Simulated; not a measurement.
# PtCoF6Ge2Cd2P4, a composed functional: a self-consistent calculation at fixed positions

Program: an electronic-structure code (development build), plane waves with its own PAW datasets. The cell is a stack of two films. It was generated, and needn't be a real material.

## Input

Lengths are in Å, energies in eV and positions fractional. Keys for the starting density, mixing and convergence are left out.

```yaml
crystal:
  lattice:
    - [5.514378, -0.029647, -0.032399]
    - [0.030846, -5.776323, -0.07166]
    - [-0.059793, 0.127105, 9.933608]
  atoms:
    - { symbol: Pt, position: [0.060074, 0.004385, 0.107821] }
    - { symbol: Co, position: [0.582864, 0.499112, 0.100627] }
    - { symbol: F, position: [0.368511, 0.808785, 0.064474] }
    - { symbol: F, position: [0.893158, 0.696651, 0.14325] }
    - { symbol: F, position: [0.461698, 0.544251, 0.277879] }
    - { symbol: F, position: [0.769991, 0.194045, 0.14453] }
    - { symbol: F, position: [0.25195, 0.294416, 0.0628] }
    - { symbol: F, position: [0.18933, 0.042792, 0.273619] }
    - { symbol: Ge, position: [0.287459, 0.366322, 0.748248] }
    - { symbol: Ge, position: [0.301374, 0.861262, 0.436647] }
    - { symbol: Cd, position: [0.805651, 0.856731, 0.747229] }
    - { symbol: Cd, position: [0.797128, 0.355543, 0.43595] }
    - { symbol: P, position: [0.054968, 0.109189, 0.597561] }
    - { symbol: P, position: [0.047758, 0.588651, 0.912195] }
    - { symbol: P, position: [0.526284, 0.592934, 0.581903] }
    - { symbol: P, position: [0.539463, 0.117476, 0.908943] }
kpoints:
  mp_grid: { grid: [3, 3, 2], shift: [0.0, 0.0, 0.0] }
magnetization:
  spin_polarized: false
scf:
  occupations: { method: gaussian, width: 0.1075 }
  lower_state_search: "off"
hamiltonian:
  pseudopotentials: { kind: paw }
  xc: { exchange: { rpbe: 0.75, slater: 0.25 }, correlation: pbe }
basis:
  ecutwfc: 420
```

## Result

- Free energy: -50312.0160 eV per cell, -3144.5010 eV per atom (its zero depends on the PAW datasets)
- Energy extrapolated to zero smearing: -50311.9765 eV per cell
- Valence electrons: 165
- k-points at the start of the run: 10
- Spin: not polarised

Electrons near each atom are the smooth valence density's integral over a sphere (radii in Å: Pt 1.40, Co 1.39, F 0.96, Ge 1.40, Cd 1.40, P 1.39). The spheres may overlap, only waves up to 11 Å⁻¹ are summed, and the values aren't ionic charges.

| Atom | Electrons |
|---|---|
| Pt 1 | 17.38 |
| Co 2 | 16.32 |
| F 3 | 6.64 |
| F 4 | 6.67 |
| F 5 | 6.64 |
| F 6 | 6.70 |
| F 7 | 6.66 |
| F 8 | 6.83 |
| Ge 9 | 12.84 |
| Ge 10 | 12.66 |
| Cd 11 | 18.77 |
| Cd 12 | 18.62 |
| P 13 | 4.45 |
| P 14 | 4.07 |
| P 15 | 4.42 |
| P 16 | 4.02 |

Long-wave Fourier components of the smooth valence density, as its integral over the cell times exp(-iG·r), in electrons:

| h k l | d, Å | Re | Im |
|---|---|---|---|
| 0 0 1 | 9.931 | 15.1 | -20.4 |
| 0 1 0 | 5.775 | -0.29 | -1.25 |
| 1 0 0 | 5.514 | 2.43 | 2.46 |
| 0 1 -1 | 5.047 | 8.37 | -0.11 |
| 0 0 2 | 4.965 | -1.61 | -26.4 |
| 0 1 1 | 4.939 | -3.30 | 6.13 |
| 1 0 -1 | 4.845 | 4.12 | -8.14 |
| 1 0 1 | 4.797 | -4.95 | -2.27 |
| 1 1 0 | 4.009 | 29.2 | -17.2 |
| 1 -1 0 | 3.967 | 30.2 | -11.7 |
| 0 1 -2 | 3.813 | -8.51 | -4.41 |
| 1 1 -1 | 3.751 | 38.0 | 57.2 |
| 0 1 2 | 3.719 | -3.19 | -9.13 |
| 1 0 -2 | 3.711 | -6.80 | 0.52 |

This state isn't known to be the ground state.
